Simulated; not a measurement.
# Se2SmSi2, r2SCAN: a self-consistent calculation at fixed positions

Program: an electronic-structure code (development build), plane waves with its own PAW datasets. The cell is a known structure type with other elements put in, at an estimated volume. It was generated, and needn't be a real material.

## Input

Lengths are in Å, energies in eV and positions fractional. Keys for the starting density, mixing and convergence are left out.

```yaml
crystal:
  lattice:
    - [0.0, 4.581293, 0.0]
    - [4.581293, 0.0, 0.0]
    - [2.290646, 2.290646, -5.390622]
  atoms:
    - { symbol: Se, position: [0.75, 0.25, 0.5] }
    - { symbol: Se, position: [0.25, 0.75, 0.5] }
    - { symbol: Sm, position: [0.0, 0.0, 0.0] }
    - { symbol: Si, position: [0.375, 0.375, 0.25] }
    - { symbol: Si, position: [0.625, 0.625, 0.75] }
kpoints:
  mp_grid: { grid: [4, 4, 4], shift: [0.0, 0.0, 0.0] }
magnetization:
  spin_polarized: false
scf:
  occupations: { method: tetrahedron }
hamiltonian:
  pseudopotentials: { kind: paw }
  xc: r2scan
basis:
  ecutwfc: 500
```

## Result

- Free energy: -20487.5560 eV per cell, -4097.5112 eV per atom (its zero depends on the PAW datasets)
- Valence electrons: 56
- k-points at the start of the run: 36 (the crystal's symmetry wasn't imposed)
- Spin: not polarised

Electrons near each atom are the smooth valence density's integral over a sphere (radii in Å: Se 1.40, Sm 1.40, Si 1.40). The spheres may overlap, only waves up to 11 Å⁻¹ are summed, and the values aren't ionic charges.

| Atom | Electrons |
|---|---|
| Se 1 | 15.09 |
| Se 2 | 15.09 |
| Sm 3 | 13.57 |
| Si 4 | 3.10 |
| Si 5 | 3.10 |

Long-wave Fourier components of the smooth valence density, as its integral over the cell times exp(-iG·r), in electrons:

| h k l | d, Å | Re | Im |
|---|---|---|---|
| 0 0 1 | 5.391 | -15.3 | 0.00 |
| 0 1 0 | 4.216 | 8.24 | 0.00 |
| 1 0 0 | 4.216 | 8.24 | 0.00 |
| 0 1 1 | 4.216 | 8.24 | 0.00 |
| 1 0 1 | 4.216 | 8.24 | 0.00 |
| 1 -1 0 | 3.240 | -11.1 | 0.00 |
| 1 1 1 | 3.240 | -11.0 | 0.00 |
| 0 1 -1 | 2.828 | 9.31 | 0.00 |
| 1 0 -1 | 2.828 | 9.31 | 0.00 |
| 0 1 2 | 2.828 | 9.31 | 0.00 |
| 1 0 2 | 2.828 | 9.31 | 0.00 |
| 1 1 0 | 2.777 | 28.8 | 0.00 |
| 1 -1 1 | 2.777 | 28.8 | 0.00 |
| 1 -1 -1 | 2.777 | 28.8 | 0.00 |

This state isn't known to be the ground state.
